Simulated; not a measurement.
# Ba2Au4H8, PBE: a self-consistent calculation at fixed positions

Program: an electronic-structure code (development build), plane waves with its own PAW datasets. The cell is a known structure type with other elements put in, then strained and with its atoms displaced. It was generated, and needn't be a real material.

## Input

Lengths are in Å, energies in eV and positions fractional. Keys for the starting density, mixing and convergence are left out.

```yaml
crystal:
  lattice:
    - [0.003906, 5.925185, -0.005505]
    - [5.937425, 0.003906, -0.008615]
    - [2.979287, 2.970055, -5.942894]
  atoms:
    - { symbol: Ba, position: [0.006083, 0.005432, 3.6e-05] }
    - { symbol: Ba, position: [0.745935, 0.245804, 0.504491] }
    - { symbol: Au, position: [0.23274, 0.231754, 0.521221] }
    - { symbol: Au, position: [0.989593, 0.488018, 0.025901] }
    - { symbol: Au, position: [0.507521, 0.01743, 0.976244] }
    - { symbol: Au, position: [0.754135, 0.759333, 0.484344] }
    - { symbol: H, position: [0.87331, 0.698739, 0.601501] }
    - { symbol: H, position: [0.455168, 0.792228, 0.097216] }
    - { symbol: H, position: [0.538733, 0.699806, 0.605965] }
    - { symbol: H, position: [0.456301, 0.106493, 0.102371] }
    - { symbol: H, position: [0.888437, 0.550232, 0.902833] }
    - { symbol: H, position: [0.289598, 0.141928, 0.39918] }
    - { symbol: H, position: [0.212393, 0.562872, 0.905659] }
    - { symbol: H, position: [0.299326, 0.461337, 0.40152] }
kpoints:
  mp_grid: { grid: [4, 4, 3], shift: [0.5, 0.5, 0.0] }
magnetization:
  spin_polarized: false
scf:
  occupations: { method: fermi_dirac }
  lower_state_search: "off"
hamiltonian:
  pseudopotentials: { kind: paw }
  xc: pbe
basis:
  ecutwfc: 420
```

## Result

- Free energy: -64592.8484 eV per cell, -4613.7749 eV per atom (its zero depends on the PAW datasets)
- Energy extrapolated to zero smearing: -64592.7732 eV per cell
- Valence electrons: 104
- k-points at the start of the run: 24
- Spin: not polarised

Electrons near each atom are the smooth valence density's integral over a sphere (radii in Å: Ba 1.40, Au 1.40, H 0.66). The spheres may overlap, only waves up to 11 Å⁻¹ are summed, and the values aren't ionic charges.

| Atom | Electrons |
|---|---|
| Ba 1 | 7.59 |
| Ba 2 | 7.61 |
| Au 3 | 18.82 |
| Au 4 | 18.80 |
| Au 5 | 18.83 |
| Au 6 | 18.78 |
| H 7 | 1.13 |
| H 8 | 1.27 |
| H 9 | 1.43 |
| H 10 | 1.39 |
| H 11 | 1.28 |
| H 12 | 1.47 |
| H 13 | 1.31 |
| H 14 | 1.21 |

Long-wave Fourier components of the smooth valence density, as its integral over the cell times exp(-iG·r), in electrons:

| h k l | d, Å | Re | Im |
|---|---|---|---|
| 0 0 1 | 5.936 | -0.13 | 0.56 |
| 0 1 1 | 5.316 | 6.04 | 7.04 |
| 1 0 1 | 5.306 | 6.55 | -8.45 |
| 0 1 0 | 5.304 | 8.02 | -8.11 |
| 1 0 0 | 5.298 | 7.11 | 6.72 |
| 1 1 1 | 4.197 | -0.07 | 1.48 |
| 1 -1 0 | 4.191 | -0.07 | -0.38 |
| 1 1 2 | 3.432 | -45.0 | -0.51 |
| 1 -1 -1 | 3.425 | -45.4 | -1.50 |
| 1 -1 1 | 3.423 | -44.8 | -0.55 |
| 1 1 0 | 3.421 | -44.8 | -1.64 |
| 0 1 2 | 3.297 | 1.74 | -0.01 |
| 1 0 2 | 3.294 | 1.48 | -1.19 |
| 0 1 -1 | 3.288 | 0.15 | -1.07 |

This state isn't known to be the ground state.
